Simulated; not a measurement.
# I4Hf4Pt4, a composed functional: a self-consistent calculation at fixed positions

Program: an electronic-structure code (development build), plane waves with its own PAW datasets. The cell is a known structure type with other elements put in, then strained and with its atoms displaced. It was generated, and needn't be a real material.

## Input

Lengths are in Å, energies in eV and positions fractional. Keys for the starting density, mixing and convergence are left out.

```yaml
crystal:
  lattice:
    - [7.649802, -0.110894, 0.008879]
    - [-0.065751, 4.51217, 0.030372]
    - [0.010177, 0.058711, 8.672922]
  atoms:
    - { symbol: I, position: [0.784097, 0.246354, 0.627208] }
    - { symbol: I, position: [0.738832, 0.791406, 0.139194] }
    - { symbol: I, position: [0.287191, 0.236631, 0.853313] }
    - { symbol: I, position: [0.260892, 0.700461, 0.387552] }
    - { symbol: Hf, position: [0.02281, 0.202059, 0.197716] }
    - { symbol: Hf, position: [0.489837, 0.692713, 0.681214] }
    - { symbol: Hf, position: [0.534593, 0.281131, 0.309724] }
    - { symbol: Hf, position: [0.977466, 0.711689, 0.820249] }
    - { symbol: Pt, position: [0.134315, 0.288394, 0.547288] }
    - { symbol: Pt, position: [0.324685, 0.731163, 0.04376] }
    - { symbol: Pt, position: [0.631294, 0.227759, 0.956917] }
    - { symbol: Pt, position: [0.843508, 0.736623, 0.440904] }
kpoints:
  mp_grid: { grid: [3, 4, 2], shift: [0.0, 0.5, 0.0] }
magnetization:
  spin_polarized: false
scf:
  occupations: { method: fermi_dirac }
  lower_state_search: "off"
hamiltonian:
  pseudopotentials: { kind: paw }
  xc: { exchange: { rpbe: 0.52, pbe: 0.48 }, correlation: vwn5 }
basis:
  ecutwfc: 420
```

## Result

- Free energy: -144047.2983 eV per cell, -12003.9415 eV per atom (its zero depends on the PAW datasets)
- Energy extrapolated to zero smearing: -144047.0926 eV per cell
- Valence electrons: 244
- k-points at the start of the run: 12
- Spin: not polarised

Electrons near each atom are the smooth valence density's integral over a sphere (radii in Å: I 1.40, Hf 1.40, Pt 1.40). The spheres may overlap, only waves up to 11 Å⁻¹ are summed, and the values aren't ionic charges.

| Atom | Electrons |
|---|---|
| I 1 | 15.16 |
| I 2 | 15.21 |
| I 3 | 15.17 |
| I 4 | 15.24 |
| Hf 5 | 23.66 |
| Hf 6 | 23.71 |
| Hf 7 | 23.70 |
| Hf 8 | 23.64 |
| Pt 9 | 17.04 |
| Pt 10 | 16.86 |
| Pt 11 | 16.91 |
| Pt 12 | 16.94 |

Long-wave Fourier components of the smooth valence density, as its integral over the cell times exp(-iG·r), in electrons:

| h k l | d, Å | Re | Im |
|---|---|---|---|
| 0 0 1 | 8.672 | -3.54 | -1.32 |
| 1 0 0 | 7.647 | -0.86 | 2.48 |
| 1 0 1 | 5.743 | -0.50 | -3.30 |
| 1 0 -1 | 5.728 | -8.35 | -1.34 |
| 0 1 0 | 4.510 | -14.0 | -1.19 |
| 0 0 2 | 4.336 | -16.5 | 2.85 |
| 0 1 1 | 4.024 | -6.23 | -10.1 |
| 0 1 -1 | 3.980 | 34.3 | 12.8 |
| 1 -1 0 | 3.935 | 8.00 | 7.30 |
| 1 1 0 | 3.837 | 9.30 | 9.44 |
| 2 0 0 | 3.824 | 14.6 | 1.03 |
| 1 0 2 | 3.776 | 14.2 | -6.44 |
| 1 0 -2 | 3.768 | -14.9 | -3.23 |
| 1 -1 -1 | 3.598 | -10.7 | -4.75 |

This state isn't known to be the ground state.
